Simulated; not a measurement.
# Rh4Ti4Ga4, a composed functional: a self-consistent calculation at fixed positions

Program: an electronic-structure code (development build), plane waves with its own PAW datasets. The cell is a known structure type with other elements put in, then strained and with its atoms displaced. It was generated, and needn't be a real material.

## Input

Lengths are in Å, energies in eV and positions fractional. Keys for the starting density, mixing and convergence are left out.

```yaml
crystal:
  lattice:
    - [6.282075, 0.108518, 0.154272]
    - [0.065378, 3.805428, 0.033476]
    - [0.179944, 0.064811, 7.393202]
  atoms:
    - { symbol: Rh, position: [0.879624, 0.29395, 0.08374] }
    - { symbol: Rh, position: [0.620757, 0.742253, 0.582557] }
    - { symbol: Rh, position: [0.349536, 0.242704, 0.441876] }
    - { symbol: Rh, position: [0.139094, 0.753573, 0.916346] }
    - { symbol: Ti, position: [0.979736, 0.262211, 0.713129] }
    - { symbol: Ti, position: [0.527609, 0.758461, 0.189617] }
    - { symbol: Ti, position: [0.469279, 0.239252, 0.816898] }
    - { symbol: Ti, position: [0.001058, 0.759272, 0.320628] }
    - { symbol: Ga, position: [0.236756, 0.278198, 0.11382] }
    - { symbol: Ga, position: [0.256247, 0.799297, 0.631124] }
    - { symbol: Ga, position: [0.743397, 0.252448, 0.375428] }
    - { symbol: Ga, position: [0.762311, 0.762225, 0.850857] }
kpoints:
  mp_grid: { grid: [3, 5, 3], shift: [0.5, 0.0, 0.0] }
magnetization:
  spin_polarized: false
scf:
  occupations: { method: gaussian, width: 0.0303 }
  lower_state_search: "off"
hamiltonian:
  pseudopotentials: { kind: paw }
  xc: { exchange: r2scan, correlation: pbesol }
basis:
  ecutwfc: 500
```

## Result

- Free energy: -50910.8304 eV per cell, -4242.5692 eV per atom (its zero depends on the PAW datasets)
- Energy extrapolated to zero smearing: -50910.8281 eV per cell
- Valence electrons: 168
- k-points at the start of the run: 23
- Spin: not polarised

Electrons near each atom are the smooth valence density's integral over a sphere (radii in Å: Rh 1.40, Ti 1.40, Ga 1.40). The spheres may overlap, only waves up to 11 Å⁻¹ are summed, and the values aren't ionic charges.

| Atom | Electrons |
|---|---|
| Rh 1 | 16.67 |
| Rh 2 | 16.72 |
| Rh 3 | 16.57 |
| Rh 4 | 16.77 |
| Ti 5 | 11.01 |
| Ti 6 | 10.74 |
| Ti 7 | 10.93 |
| Ti 8 | 10.84 |
| Ga 9 | 12.78 |
| Ga 10 | 13.17 |
| Ga 11 | 12.79 |
| Ga 12 | 12.87 |

Long-wave Fourier components of the smooth valence density, as its integral over the cell times exp(-iG·r), in electrons:

| h k l | d, Å | Re | Im |
|---|---|---|---|
| 0 0 1 | 7.386 | -0.35 | 4.92 |
| 1 0 0 | 6.274 | 2.09 | -2.02 |
| 1 0 1 | 4.900 | 24.7 | -3.14 |
| 1 0 -1 | 4.671 | 18.1 | 0.61 |
| 0 1 0 | 3.803 | -0.37 | 0.07 |
| 0 0 2 | 3.693 | 1.01 | 0.51 |
| 0 1 1 | 3.404 | -25.1 | 2.80 |
| 0 1 -1 | 3.359 | 14.9 | -5.97 |
| 1 1 0 | 3.302 | -6.20 | -6.25 |
| 1 0 2 | 3.252 | -10.2 | -3.75 |
| 1 -1 0 | 3.205 | -0.44 | -1.67 |
| 2 0 0 | 3.137 | -12.5 | 1.58 |
| 1 0 -2 | 3.117 | 5.00 | -11.2 |
| 1 1 1 | 3.060 | 0.55 | 1.20 |

This state isn't known to be the ground state.
